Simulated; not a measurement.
# BrH3Ba2, PBE: a self-consistent calculation at fixed positions

Program: an electronic-structure code (development build), plane waves with its own PAW datasets. The cell is strained, with displaced atoms. It was generated, and needn't be a real material.

## Input

Lengths are in Å, energies in eV and positions fractional. Keys for the starting density, mixing and convergence are left out.

```yaml
crystal:
  lattice:
    - [2.209096, 3.788719, 0.019575]
    - [-2.284375, 3.832181, 0.027093]
    - [-0.01275, 0.04569, 7.278562]
  atoms:
    - { symbol: Br, position: [0.997771, 0.993627, 0.502114] }
    - { symbol: H, position: [0.418505, 0.297456, 0.154733] }
    - { symbol: H, position: [0.703844, 0.624881, 0.842509] }
    - { symbol: H, position: [0.992514, 0.971426, 0.031155] }
    - { symbol: Ba, position: [0.372266, 0.352477, 0.814838] }
    - { symbol: Ba, position: [0.706125, 0.692334, 0.210117] }
kpoints:
  mp_grid: { grid: [5, 5, 3], shift: [0.0, 0.0, 0.5] }
magnetization:
  spin_polarized: false
scf:
  occupations: { method: fermi_dirac }
  lower_state_search: "off"
hamiltonian:
  pseudopotentials: { kind: paw }
  xc: pbe
basis:
  ecutwfc: 420
```

## Result

- Free energy: -14735.3945 eV per cell, -2455.8991 eV per atom (its zero depends on the PAW datasets)
- Energy extrapolated to zero smearing: -14735.3945 eV per cell
- Valence electrons: 30
- k-points at the start of the run: 38
- Spin: not polarised

Electrons near each atom are the smooth valence density's integral over a sphere (radii in Å: Br 1.40, H 0.66, Ba 1.40). The spheres may overlap, only waves up to 11 Å⁻¹ are summed, and the values aren't ionic charges.

| Atom | Electrons |
|---|---|
| Br 1 | 6.13 |
| H 2 | 0.66 |
| H 3 | 0.67 |
| H 4 | 0.61 |
| Ba 5 | 7.39 |
| Ba 6 | 7.39 |

Long-wave Fourier components of the smooth valence density, as the integral over the cell of the density times exp(-iG·r), in electrons:

| h k l | d, Å | Re | Im |
|---|---|---|---|
| 0 0 1 | 7.278 | 1.30 | -0.53 |
| 0 1 0 | 3.904 | -0.66 | 0.79 |
| 1 0 0 | 3.837 | -0.81 | 1.77 |
| 1 1 0 | 3.810 | -0.38 | 2.47 |
| 0 0 2 | 3.639 | -3.30 | 0.69 |
| 0 1 1 | 3.453 | 1.16 | -1.81 |
| 0 1 -1 | 3.427 | -10.4 | 0.82 |
| 1 0 1 | 3.399 | 0.92 | -1.26 |
| 1 1 1 | 3.393 | -8.97 | 3.40 |
| 1 0 -1 | 3.390 | -10.3 | 1.26 |
| 1 1 -1 | 3.358 | 0.67 | -1.22 |
| 0 1 2 | 2.674 | 6.87 | -1.76 |
| 0 1 -2 | 2.650 | 3.47 | 0.85 |
| 1 1 2 | 2.648 | 3.92 | 0.06 |

This state isn't known to be the ground state.
